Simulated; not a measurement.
# Ni3Cr3P3, r2SCAN: a self-consistent calculation at fixed positions

Program: an electronic-structure code (development build), plane waves with its own PAW datasets. The cell is a slab in vacuum. It was generated, and needn't be a real material.

## Input

Lengths are in Å, energies in eV and positions fractional. Keys for the starting density, mixing and convergence are left out.

```yaml
crystal:
  lattice:
    - [6.01121, 0.0, 0.0]
    - [-3.129189, 5.133608, 0.0]
    - [0.0, 0.0, 18.95233528]
  atoms:
    - { symbol: Ni, position: [0.247056, 0.963632, 0.45347036] }
    - { symbol: Ni, position: [0.730147, 0.763814, 0.45577674] }
    - { symbol: Ni, position: [0.001962, 0.273934, 0.44922449] }
    - { symbol: Cr, position: [0.567551, 0.974082, 0.55109486] }
    - { symbol: Cr, position: [0.456309, 0.422634, 0.53797616] }
    - { symbol: Cr, position: [0.981824, 0.615325, 0.55150646] }
    - { symbol: P, position: [0.022574, 0.033663, 0.54250873] }
    - { symbol: P, position: [0.290087, 0.636358, 0.45294805] }
    - { symbol: P, position: [0.696449, 0.344688, 0.44849354] }
kpoints:
  mp_grid: { grid: [4, 4, 1], shift: [0.5, 0.5, 0.0] }
magnetization:
  spin_polarized: false
scf:
  occupations: { method: fermi_dirac }
  lower_state_search: "off"
hamiltonian:
  pseudopotentials: { kind: paw }
  xc: r2scan
efield:
  axis: 3
  dipole_correction: true
basis:
  ecutwfc: 500
```

## Result

- Free energy: -29953.3716 eV per cell, -3328.1524 eV per atom (its zero depends on the PAW datasets)
- Energy extrapolated to zero smearing: -29953.1446 eV per cell
- Valence electrons: 111
- k-points at the start of the run: 8
- Spin: not polarised

Electrons near each atom are the smooth valence density's integral over a sphere (radii in Å: Ni 1.38, Cr 1.40, P 1.39). The spheres may overlap, only waves up to 11 Å⁻¹ are summed, and the values aren't ionic charges.

| Atom | Electrons |
|---|---|
| Ni 1 | 17.83 |
| Ni 2 | 17.78 |
| Ni 3 | 18.25 |
| Cr 4 | 12.96 |
| Cr 5 | 13.21 |
| Cr 6 | 13.10 |
| P 7 | 4.75 |
| P 8 | 5.25 |
| P 9 | 4.76 |

Long-wave Fourier components of the smooth valence density, as its integral over the cell times exp(-iG·r), in electrons:

| h k l | d, Å | Re | Im |
|---|---|---|---|
| 0 0 1 | 18.952 | -105 | -5.32 |
| 0 0 2 | 9.476 | 87.7 | 10.0 |
| 0 0 3 | 6.317 | -63.1 | -13.5 |
| 1 -1 0 | 5.242 | 3.41 | -0.89 |
| 0 1 0 | 5.134 | 6.12 | 7.07 |
| 1 0 0 | 5.133 | 5.37 | 2.12 |
| 1 -1 1 | 5.052 | -1.09 | -2.35 |
| 1 -1 -1 | 5.052 | -6.33 | 4.22 |
| 0 1 1 | 4.955 | -7.07 | -10.3 |
| 0 1 -1 | 4.955 | -4.48 | -3.25 |
| 1 0 1 | 4.954 | -6.16 | -7.36 |
| 1 0 -1 | 4.954 | -3.51 | 3.44 |
| 0 0 4 | 4.738 | 35.3 | 15.5 |
| 1 -1 2 | 4.587 | -0.35 | 5.17 |

This state isn't known to be the ground state.
